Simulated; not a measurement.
# CuO2Ca2Br2C, PBE with spin-orbit coupling: a self-consistent calculation at fixed positions

Program: an electronic-structure code (development build), plane waves with its own PAW datasets. The cell is a crystal's, with a point defect. It was generated, and needn't be a real material.

## Input

Lengths are in Å, energies in eV and positions fractional. Keys for the starting density, mixing and convergence are left out.

```yaml
crystal:
  lattice:
    - [0.001301, 3.953154, -0.002715]
    - [3.951412, 0.001301, 0.004795]
    - [1.965676, 1.983276, -8.806336]
  atoms:
    - { symbol: Cu, position: [0.990855, 0.011226, 0.998693], spin: 1, spin_axis: [-0.75759, -0.63513, -0.15053] }
    - { symbol: O, position: [0.495581, 0.998146, 0.001964] }
    - { symbol: O, position: [0.007398, 0.498478, 0.999581] }
    - { symbol: Ca, position: [0.420824, 0.407217, 0.178285] }
    - { symbol: Ca, position: [0.576292, 0.594047, 0.821498] }
    - { symbol: Br, position: [0.164336, 0.165848, 0.663722] }
    - { symbol: Br, position: [0.824801, 0.816486, 0.344151] }
    - { symbol: C, position: [0.805975, 0.381421, 0.518079] }
kpoints:
  mp_grid: { grid: [5, 5, 2], shift: [0.0, 0.0, 0.5] }
magnetization:
  noncollinear: true
  spin_orbit: true
scf:
  occupations: { method: fermi_dirac }
hamiltonian:
  pseudopotentials: { kind: paw_fr }
  xc: pbe
basis:
  ecutwfc: 420
```

## Result

- Free energy: -17212.8915 eV per cell, -2151.6114 eV per atom (its zero depends on the PAW datasets)
- Energy extrapolated to zero smearing: -17212.8458 eV per cell
- Valence electrons: 69
- k-points at the start of the run: 50
- Spin: spinor wavefunctions
- Total spin moment of the cell: about (-0.2, 0.1, 0.0) μB

Electrons near each atom are the smooth valence density's integral over a sphere (radii in Å: Cu 1.40, O 0.95, Ca 1.40, Br 1.40, C 1.06). The spheres may overlap, only waves up to 11 Å⁻¹ are summed, and the values aren't ionic charges. The spin moments are the program's own, under a smooth weight round each atom that overlaps its neighbours', so an atom can show some of a neighbour's spin and they needn't add up to the total.

| Atom | Electrons | Spin moment (x, y, z), μB |
|---|---|---|
| Cu 1 | 19.07 | 0.03, 0.00, 0.00 |
| O 2 | 5.66 | 0.01, 0.00, 0.00 |
| O 3 | 5.66 | 0.01, 0.00, 0.00 |
| Ca 4 | 8.44 | 0.00, 0.00, 0.00 |
| Ca 5 | 8.46 | 0.00, 0.00, 0.00 |
| Br 6 | 6.14 | -0.02, 0.00, 0.00 |
| Br 7 | 6.19 | -0.02, 0.00, 0.00 |
| C 8 | 3.32 | -0.14, 0.04, 0.01 |

Long-wave Fourier components of the smooth valence density, as its integral over the cell times exp(-iG·r), in electrons:

| h k l | d, Å | Re | Im |
|---|---|---|---|
| 0 0 1 | 8.807 | 27.5 | 0.73 |
| 0 0 2 | 4.404 | 17.4 | -0.42 |
| 1 0 1 | 3.858 | 7.71 | -1.97 |
| 0 1 0 | 3.858 | 6.35 | -2.80 |
| 1 0 0 | 3.856 | 8.94 | 3.31 |
| 0 1 1 | 3.854 | 10.7 | 0.77 |
| 0 1 -1 | 3.282 | 11.6 | 0.33 |
| 1 0 2 | 3.281 | 11.9 | 3.16 |
| 1 0 -1 | 3.277 | 8.31 | -2.48 |
| 0 1 2 | 3.275 | 7.43 | -2.17 |
| 0 0 3 | 2.936 | 15.8 | 0.56 |
| 1 1 1 | 2.796 | 20.2 | 2.38 |
| 1 -1 0 | 2.794 | 18.9 | 1.05 |
| 1 1 0 | 2.665 | 8.65 | -2.24 |

This state isn't known to be the ground state.
